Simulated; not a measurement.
# MoKRb2F6, r2SCAN: a self-consistent calculation at fixed positions

Program: an electronic-structure code (development build), plane waves with its own PAW datasets. The cell is disordered. It was generated, and needn't be a real material.

## Input

Lengths are in Å, energies in eV and positions fractional. Keys for the starting density, mixing and convergence are left out.

```yaml
crystal:
  lattice:
    - [5.934453, 0.162324, -0.746319]
    - [0.623902, 5.000994, 0.679988]
    - [0.192227, 0.266309, 6.627834]
  atoms:
    - { symbol: Mo, position: [0.491784, 0.331293, 0.390731] }
    - { symbol: K, position: [0.887149, 0.82136, 0.458862] }
    - { symbol: Rb, position: [0.66276, 0.02117, 0.915482] }
    - { symbol: Rb, position: [0.125, 0.444126, 0.970679] }
    - { symbol: F, position: [0.552387, 0.599852, 0.729638] }
    - { symbol: F, position: [0.056885, 0.098447, 0.713656] }
    - { symbol: F, position: [0.120395, 0.25158, 0.391642] }
    - { symbol: F, position: [0.302249, 0.587546, 0.590942] }
    - { symbol: F, position: [0.456344, 0.804254, 0.248575] }
    - { symbol: F, position: [0.844534, 0.314548, 0.561828] }
kpoints:
  mp_grid: { grid: [3, 4, 3], shift: [0.5, 0.5, 0.0] }
magnetization:
  spin_polarized: false
scf:
  occupations: { method: fermi_dirac }
  lower_state_search: "off"
hamiltonian:
  pseudopotentials: { kind: paw }
  xc: r2scan
basis:
  ecutwfc: 500
```

## Result

- Free energy: -17919.4276 eV per cell, -1791.9428 eV per atom (its zero depends on the PAW datasets)
- Energy extrapolated to zero smearing: -17919.2731 eV per cell
- Valence electrons: 83
- k-points at the start of the run: 18
- Spin: not polarised

Electrons near each atom are the smooth valence density's integral over a sphere (radii in Å: Mo 1.40, K 1.40, Rb 1.40, F 0.96). The spheres may overlap, only waves up to 11 Å⁻¹ are summed, and the values aren't ionic charges.

| Atom | Electrons |
|---|---|
| Mo 1 | 12.01 |
| K 2 | 7.87 |
| Rb 3 | 7.47 |
| Rb 4 | 7.47 |
| F 5 | 6.68 |
| F 6 | 6.70 |
| F 7 | 6.67 |
| F 8 | 6.66 |
| F 9 | 6.65 |
| F 10 | 6.68 |

Long-wave Fourier components of the smooth valence density, as its integral over the cell times exp(-iG·r), in electrons:

| h k l | d, Å | Re | Im |
|---|---|---|---|
| 0 0 1 | 6.484 | -22.7 | 4.16 |
| 1 0 0 | 5.888 | -4.67 | -2.28 |
| 0 1 0 | 4.948 | -7.92 | -9.02 |
| 1 0 -1 | 4.647 | 2.92 | -7.53 |
| 0 1 1 | 4.356 | 6.04 | 4.76 |
| 1 0 1 | 4.118 | -5.67 | 7.85 |
| 1 1 0 | 4.107 | 5.83 | -0.10 |
| 0 1 -1 | 3.614 | 7.36 | 7.82 |
| 1 1 1 | 3.593 | -8.11 | 10.4 |
| 1 -1 0 | 3.533 | 9.79 | 18.0 |
| 1 -1 -1 | 3.418 | -4.95 | 2.81 |
| 1 1 -1 | 3.358 | -16.4 | -8.42 |
| 0 0 2 | 3.242 | 3.89 | 8.82 |
| 1 0 -2 | 2.997 | 13.1 | 7.36 |

This state isn't known to be the ground state.
